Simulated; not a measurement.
# Li2Y4O8, r2SCAN: a self-consistent calculation at fixed positions

Program: an electronic-structure code (development build), plane waves with its own PAW datasets. The cell is a slab in vacuum. It was generated, and needn't be a real material.

## Input

Lengths are in Å, energies in eV and positions fractional. Keys for the starting density, mixing and convergence are left out.

```yaml
crystal:
  lattice:
    - [6.629953, 0.0, 0.0]
    - [3.29838, -5.729627, 0.0]
    - [0.0, 0.0, 21.61407566]
  atoms:
    - { symbol: Li, position: [0.230654, 0.221189, 0.54607246] }
    - { symbol: Li, position: [0.554597, 0.570581, 0.60673775] }
    - { symbol: "Y", position: [0.730114, 0.721762, 0.45197502] }
    - { symbol: "Y", position: [0.886014, 0.893876, 0.5769538] }
    - { symbol: "Y", position: [0.227716, 0.726625, 0.4531585] }
    - { symbol: "Y", position: [0.722889, 0.229798, 0.45137233] }
    - { symbol: O, position: [0.409355, 0.420588, 0.39326225] }
    - { symbol: O, position: [0.886041, 0.892181, 0.39913878] }
    - { symbol: O, position: [0.856721, 0.40984, 0.39609253] }
    - { symbol: O, position: [0.037652, 0.591085, 0.50765977] }
    - { symbol: O, position: [0.567637, 0.555156, 0.5014622] }
    - { symbol: O, position: [0.038686, 0.039035, 0.51017631] }
    - { symbol: O, position: [0.416812, 0.849055, 0.39355702] }
    - { symbol: O, position: [0.596736, 0.042091, 0.51160276] }
kpoints:
  mp_grid: { grid: [3, 3, 1], shift: [0.0, 0.0, 0.0] }
magnetization:
  spin_polarized: false
scf:
  occupations: { method: gaussian, width: 0.0283 }
  lower_state_search: "off"
hamiltonian:
  pseudopotentials: { kind: paw }
  xc: r2scan
efield:
  axis: 3
  dipole_correction: true
basis:
  ecutwfc: 500
```

## Result

- Free energy: -20403.6346 eV per cell, -1457.4025 eV per atom (its zero depends on the PAW datasets)
- Energy extrapolated to zero smearing: -20403.6306 eV per cell
- Valence electrons: 98
- k-points at the start of the run: 5
- Spin: not polarised

Electrons near each atom are the smooth valence density's integral over a sphere (radii in Å: Li 1.40, Y 1.40, O 0.95). The spheres may overlap, only waves up to 11 Å⁻¹ are summed, and the values aren't ionic charges.

| Atom | Electrons |
|---|---|
| Li 1 | 2.46 |
| Li 2 | 2.29 |
| Y 3 | 9.34 |
| Y 4 | 8.95 |
| Y 5 | 9.24 |
| Y 6 | 9.28 |
| O 7 | 5.45 |
| O 8 | 5.62 |
| O 9 | 5.48 |
| O 10 | 5.70 |
| O 11 | 5.75 |
| O 12 | 5.70 |
| O 13 | 5.44 |
| O 14 | 5.70 |

Long-wave Fourier components of the smooth valence density, as its integral over the cell times exp(-iG·r), in electrons:

| h k l | d, Å | Re | Im |
|---|---|---|---|
| 0 0 1 | 21.614 | -88.3 | -15.7 |
| 0 0 2 | 10.807 | 63.4 | 25.6 |
| 0 0 3 | 7.205 | -33.2 | -26.3 |
| 1 0 0 | 5.746 | 2.48 | 17.5 |
| 1 1 0 | 5.731 | 13.2 | 9.38 |
| 0 1 0 | 5.730 | 2.09 | 16.7 |
| 1 0 1 | 5.553 | -1.39 | -12.4 |
| 1 0 -1 | 5.553 | -4.12 | -19.4 |
| 1 1 1 | 5.540 | -14.4 | -11.7 |
| 1 1 -1 | 5.540 | -9.07 | -5.87 |
| 0 1 1 | 5.538 | -0.78 | -11.0 |
| 0 1 -1 | 5.538 | -3.76 | -19.1 |
| 0 0 4 | 5.404 | 8.21 | 18.6 |
| 1 0 2 | 5.073 | 0.51 | 5.52 |

This state isn't known to be the ground state.
